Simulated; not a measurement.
# Eu4Ga4Ge4, a composed functional: a self-consistent calculation at fixed positions

Program: an electronic-structure code (development build), plane waves with its own PAW datasets. The cell is a known structure type with other elements put in, then strained and with its atoms displaced. It was generated, and needn't be a real material.

## Input

Lengths are in Å, energies in eV and positions fractional. Keys for the starting density, mixing and convergence are left out.

```yaml
crystal:
  lattice:
    - [4.367142, -0.023862, 0.011377]
    - [-2.204236, 3.758775, -0.005765]
    - [0.045431, -0.000356, 17.361944]
  atoms:
    - { symbol: Eu, position: [0.013223, 0.011263, 0.999339] }
    - { symbol: Eu, position: [0.967118, 0.987166, 0.507107] }
    - { symbol: Eu, position: [0.985632, 0.995549, 0.243108] }
    - { symbol: Eu, position: [0.006897, 0.022287, 0.753194] }
    - { symbol: Ga, position: [0.662888, 0.334348, 0.16432] }
    - { symbol: Ga, position: [0.339274, 0.664292, 0.658628] }
    - { symbol: Ga, position: [0.583155, 0.28218, 0.341195] }
    - { symbol: Ga, position: [0.3715, 0.701437, 0.839507] }
    - { symbol: Ge, position: [0.306914, 0.662164, 0.116768] }
    - { symbol: Ge, position: [0.643316, 0.357608, 0.61669] }
    - { symbol: Ge, position: [0.333459, 0.68833, 0.380307] }
    - { symbol: Ge, position: [0.695699, 0.389432, 0.888334] }
kpoints:
  mp_grid: { grid: [5, 5, 1], shift: [0.0, 0.0, 0.0] }
magnetization:
  spin_polarized: false
scf:
  occupations: { method: fermi_dirac }
  lower_state_search: "off"
hamiltonian:
  pseudopotentials: { kind: paw }
  xc: { exchange: { pbe: 0.41, b88: 0.59 }, correlation: pbe }
basis:
  ecutwfc: 420
```

## Result

- Free energy: -67472.6204 eV per cell, -5622.7184 eV per atom (its zero depends on the PAW datasets)
- Energy extrapolated to zero smearing: -67470.9279 eV per cell
- Valence electrons: 176
- k-points at the start of the run: 13
- Spin: not polarised

Electrons near each atom are the smooth valence density's integral over a sphere (radii in Å: Eu 1.40, Ga 1.40, Ge 1.40). The spheres may overlap, only waves up to 11 Å⁻¹ are summed, and the values aren't ionic charges.

| Atom | Electrons |
|---|---|
| Eu 1 | 14.72 |
| Eu 2 | 14.70 |
| Eu 3 | 14.82 |
| Eu 4 | 14.79 |
| Ga 5 | 12.17 |
| Ga 6 | 12.14 |
| Ga 7 | 12.14 |
| Ga 8 | 12.12 |
| Ge 9 | 12.94 |
| Ge 10 | 13.00 |
| Ge 11 | 12.96 |
| Ge 12 | 12.95 |

Long-wave Fourier components of the smooth valence density, as its integral over the cell times exp(-iG·r), in electrons:

| h k l | d, Å | Re | Im |
|---|---|---|---|
| 0 0 1 | 17.362 | 1.03 | 0.13 |
| 0 0 2 | 8.681 | -15.5 | -1.80 |
| 0 0 3 | 5.787 | -1.21 | 3.95 |
| 0 0 4 | 4.340 | -21.9 | 0.28 |
| 1 -1 0 | 3.791 | 8.67 | -1.16 |
| 1 0 0 | 3.755 | -0.75 | -1.11 |
| 0 1 0 | 3.747 | 5.07 | 2.46 |
| 1 -1 1 | 3.707 | -7.17 | 3.43 |
| 1 -1 -1 | 3.700 | 4.83 | -5.15 |
| 1 0 1 | 3.674 | 6.46 | 1.43 |
| 1 0 -1 | 3.667 | 4.61 | -1.41 |
| 0 1 1 | 3.662 | -8.31 | -3.55 |
| 0 1 -1 | 3.662 | 4.07 | 3.77 |
| 1 -1 2 | 3.480 | 6.04 | -2.75 |

This state isn't known to be the ground state.
